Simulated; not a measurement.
# Ba3Cd2As4, PBE: a self-consistent calculation at fixed positions

Program: an electronic-structure code (development build), plane waves with its own PAW datasets. The cell is a known structure type with other elements put in, at an estimated volume. It was generated, and needn't be a real material.

## Input

Lengths are in Å, energies in eV and positions fractional. Keys for the starting density, mixing and convergence are left out.

```yaml
crystal:
  lattice:
    - [0.0, 4.633054, 0.0]
    - [8.713505, -2.316527, 0.0]
    - [2.925957, 0.0, -6.844263]
  atoms:
    - { symbol: Ba, position: [0.1437, 0.2874, 0.41856] }
    - { symbol: Ba, position: [0.8563, 0.7126, 0.58144] }
    - { symbol: Ba, position: [0.0, 0.0, 0.0] }
    - { symbol: Cd, position: [0.32838, 0.65676, 0.96341] }
    - { symbol: Cd, position: [0.67162, 0.34324, 0.03659] }
    - { symbol: As, position: [0.20638, 0.41276, 0.83267] }
    - { symbol: As, position: [0.79362, 0.58724, 0.16733] }
    - { symbol: As, position: [0.48895, 0.9779, 0.67972] }
    - { symbol: As, position: [0.51105, 0.0221, 0.32028] }
kpoints:
  mp_grid: { grid: [4, 3, 3], shift: [0.0, 0.0, 0.5] }
magnetization:
  spin_polarized: false
scf:
  occupations: { method: fermi_dirac }
  lower_state_search: "off"
hamiltonian:
  pseudopotentials: { kind: paw }
  xc: pbe
basis:
  ecutwfc: 420
```

## Result

- Free energy: -53789.6887 eV per cell, -5976.6321 eV per atom (its zero depends on the PAW datasets)
- Energy extrapolated to zero smearing: -53789.6751 eV per cell
- Valence electrons: 130
- k-points at the start of the run: 19
- Spin: not polarised

Electrons near each atom are the smooth valence density's integral over a sphere (radii in Å: Ba 1.40, Cd 1.40, As 1.40). The spheres may overlap, only waves up to 11 Å⁻¹ are summed, and the values aren't ionic charges.

| Atom | Electrons |
|---|---|
| Ba 1 | 7.35 |
| Ba 2 | 7.35 |
| Ba 3 | 7.37 |
| Cd 4 | 18.83 |
| Cd 5 | 18.83 |
| As 6 | 14.09 |
| As 7 | 14.09 |
| As 8 | 14.02 |
| As 9 | 14.02 |

Long-wave Fourier components of the smooth valence density, as its integral over the cell times exp(-iG·r), in electrons:

| h k l | d, Å | Re | Im |
|---|---|---|---|
| 0 1 0 | 8.012 | -12.4 | 0.00 |
| 0 0 1 | 6.844 | 31.8 | 0.00 |
| 0 1 1 | 6.654 | -37.3 | 0.00 |
| 1 0 0 | 4.451 | -20.4 | 0.00 |
| 1 -1 0 | 4.451 | -20.4 | 0.00 |
| 0 1 -1 | 4.417 | -26.9 | 0.00 |
| 0 2 1 | 4.265 | -18.2 | 0.00 |
| 0 2 0 | 4.006 | 17.3 | 0.00 |
| 1 0 1 | 3.933 | 22.0 | 0.00 |
| 1 -1 -1 | 3.933 | 22.0 | 0.00 |
| 0 1 2 | 3.719 | -6.72 | 0.00 |
| 1 0 -1 | 3.558 | -24.2 | 0.00 |
| 1 -1 1 | 3.558 | -24.2 | 0.00 |
| 1 1 1 | 3.503 | 29.6 | 0.00 |

This state isn't known to be the ground state.
